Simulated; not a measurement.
# H2Ga2B2, a composed functional: a self-consistent calculation at fixed positions

Program: an electronic-structure code (development build), plane waves with its own PAW datasets. The cell is a known structure type with other elements put in, then strained and with its atoms displaced. It was generated, and needn't be a real material.

## Input

Lengths are in Å, energies in eV and positions fractional. Keys for the starting density, mixing and convergence are left out.

```yaml
crystal:
  lattice:
    - [2.817603, -0.018807, -0.007776]
    - [-0.018807, 2.653197, 0.065051]
    - [-0.019606, 0.164022, 7.259729]
  atoms:
    - { symbol: H, position: [0.80828, 0.758759, 0.744407] }
    - { symbol: H, position: [0.264565, 0.215702, 0.277101] }
    - { symbol: Ga, position: [0.266978, 0.214611, 0.911851] }
    - { symbol: Ga, position: [0.734078, 0.803875, 0.089633] }
    - { symbol: B, position: [0.772252, 0.732302, 0.422124] }
    - { symbol: B, position: [0.341778, 0.252964, 0.557926] }
kpoints:
  mp_grid: { grid: [6, 7, 3], shift: [0.0, 0.0, 0.0] }
magnetization:
  spin_polarized: false
scf:
  occupations: { method: fermi_dirac, width: 0.0143 }
  lower_state_search: "off"
hamiltonian:
  pseudopotentials: { kind: paw }
  xc: { exchange: { rpw86: 0.22, b88: 0.78 }, correlation: pbe }
basis:
  ecutwfc: 420
```

## Result

- Free energy: -7931.1596 eV per cell, -1321.8599 eV per atom (its zero depends on the PAW datasets)
- Energy extrapolated to zero smearing: -7931.1591 eV per cell
- Valence electrons: 34
- k-points at the start of the run: 64
- Spin: not polarised

Electrons near each atom are the smooth valence density's integral over a sphere (radii in Å: H 0.66, Ga 1.40, B 1.15). The spheres may overlap, only waves up to 11 Å⁻¹ are summed, and the values aren't ionic charges.

| Atom | Electrons |
|---|---|
| H 1 | 0.55 |
| H 2 | 0.54 |
| Ga 3 | 12.75 |
| Ga 4 | 12.79 |
| B 5 | 2.41 |
| B 6 | 2.34 |

Long-wave Fourier components of the smooth valence density, as its integral over the cell times exp(-iG·r), in electrons:

| h k l | d, Å | Re | Im |
|---|---|---|---|
| 0 0 1 | 7.253 | 15.5 | -0.37 |
| 0 0 2 | 3.627 | 9.45 | 0.37 |
| 1 0 0 | 2.817 | -2.13 | 0.18 |
| 0 1 0 | 2.651 | 4.70 | -0.24 |
| 1 0 -1 | 2.631 | -9.58 | -0.05 |
| 1 0 1 | 2.622 | 7.42 | -0.07 |
| 0 1 1 | 2.528 | 12.0 | -0.68 |
| 0 1 -1 | 2.453 | -3.88 | 0.39 |
| 0 0 3 | 2.418 | -1.63 | -0.13 |
| 1 0 -2 | 2.230 | -13.8 | -0.39 |
| 1 0 2 | 2.220 | 11.6 | 0.05 |
| 0 1 2 | 2.190 | 13.7 | -1.18 |
| 0 1 -2 | 2.094 | -10.2 | 0.38 |
| 1 -1 0 | 1.944 | 13.8 | 0.18 |

This state isn't known to be the ground state.
